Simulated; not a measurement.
# SnF2N2H4, PBE: a self-consistent calculation at fixed positions

Program: an electronic-structure code (development build), plane waves with its own PAW datasets. The cell is strained, with displaced atoms. It was generated, and needn't be a real material.

## Input

Lengths are in Å, energies in eV and positions fractional. Keys for the starting density, mixing and convergence are left out.

```yaml
crystal:
  lattice:
    - [-0.006594, 3.311191, 0.061501]
    - [5.424558, -1.666447, -0.05084]
    - [1.40247, -0.094633, -4.997326]
  atoms:
    - { symbol: Sn, position: [0.998644, 0.001123, 0.002026] }
    - { symbol: F, position: [0.946568, 0.770691, 0.766848] }
    - { symbol: F, position: [0.117789, 0.24138, 0.261466] }
    - { symbol: "N", position: [0.59981, 0.205225, 0.762176] }
    - { symbol: "N", position: [0.379889, 0.775145, 0.241919] }
    - { symbol: H, position: [0.627502, 0.190822, 0.579442] }
    - { symbol: H, position: [0.388827, 0.815144, 0.420239] }
    - { symbol: H, position: [0.702904, 0.405308, 0.766439] }
    - { symbol: H, position: [0.314219, 0.606886, 0.212072] }
kpoints:
  mp_grid: { grid: [6, 4, 4], shift: [0.5, 0.5, 0.5] }
magnetization:
  spin_polarized: false
scf:
  occupations: { method: fermi_dirac }
  lower_state_search: "off"
hamiltonian:
  pseudopotentials: { kind: paw }
  xc: pbe
basis:
  ecutwfc: 420
```

## Result

- Free energy: -8474.9809 eV per cell, -941.6645 eV per atom (its zero depends on the PAW datasets)
- Energy extrapolated to zero smearing: -8474.9809 eV per cell
- Valence electrons: 42
- k-points at the start of the run: 48
- Spin: not polarised

Electrons near each atom are the smooth valence density's integral over a sphere (radii in Å: Sn 1.40, F 0.96, N 1.02, H 0.66). The spheres may overlap, only waves up to 11 Å⁻¹ are summed, and the values aren't ionic charges.

| Atom | Electrons |
|---|---|
| Sn 1 | 12.50 |
| F 2 | 6.72 |
| F 3 | 6.68 |
| N 4 | 5.29 |
| N 5 | 5.36 |
| H 6 | 1.01 |
| H 7 | 0.96 |
| H 8 | 0.82 |
| H 9 | 1.04 |

Long-wave Fourier components of the smooth valence density, as its integral over the cell times exp(-iG·r), in electrons:

| h k l | d, Å | Re | Im |
|---|---|---|---|
| 0 1 0 | 5.214 | 13.6 | 0.04 |
| 0 0 1 | 4.989 | 10.6 | -0.18 |
| 0 1 1 | 4.229 | 6.90 | 1.81 |
| 0 1 -1 | 3.194 | 11.1 | 0.21 |
| 1 0 0 | 3.160 | 11.1 | -2.17 |
| 1 -1 0 | 3.149 | 7.87 | -0.93 |
| 1 -1 -1 | 2.817 | -5.67 | 0.84 |
| 1 0 1 | 2.729 | -2.59 | 1.22 |
| 0 2 1 | 2.624 | 7.65 | 0.39 |
| 1 0 -1 | 2.614 | 17.7 | -0.33 |
| 0 2 0 | 2.607 | -8.74 | -0.01 |
| 0 1 2 | 2.537 | 5.56 | 0.09 |
| 1 -1 1 | 2.532 | 19.8 | -2.01 |
| 0 0 2 | 2.495 | -9.01 | 1.58 |

This state isn't known to be the ground state.
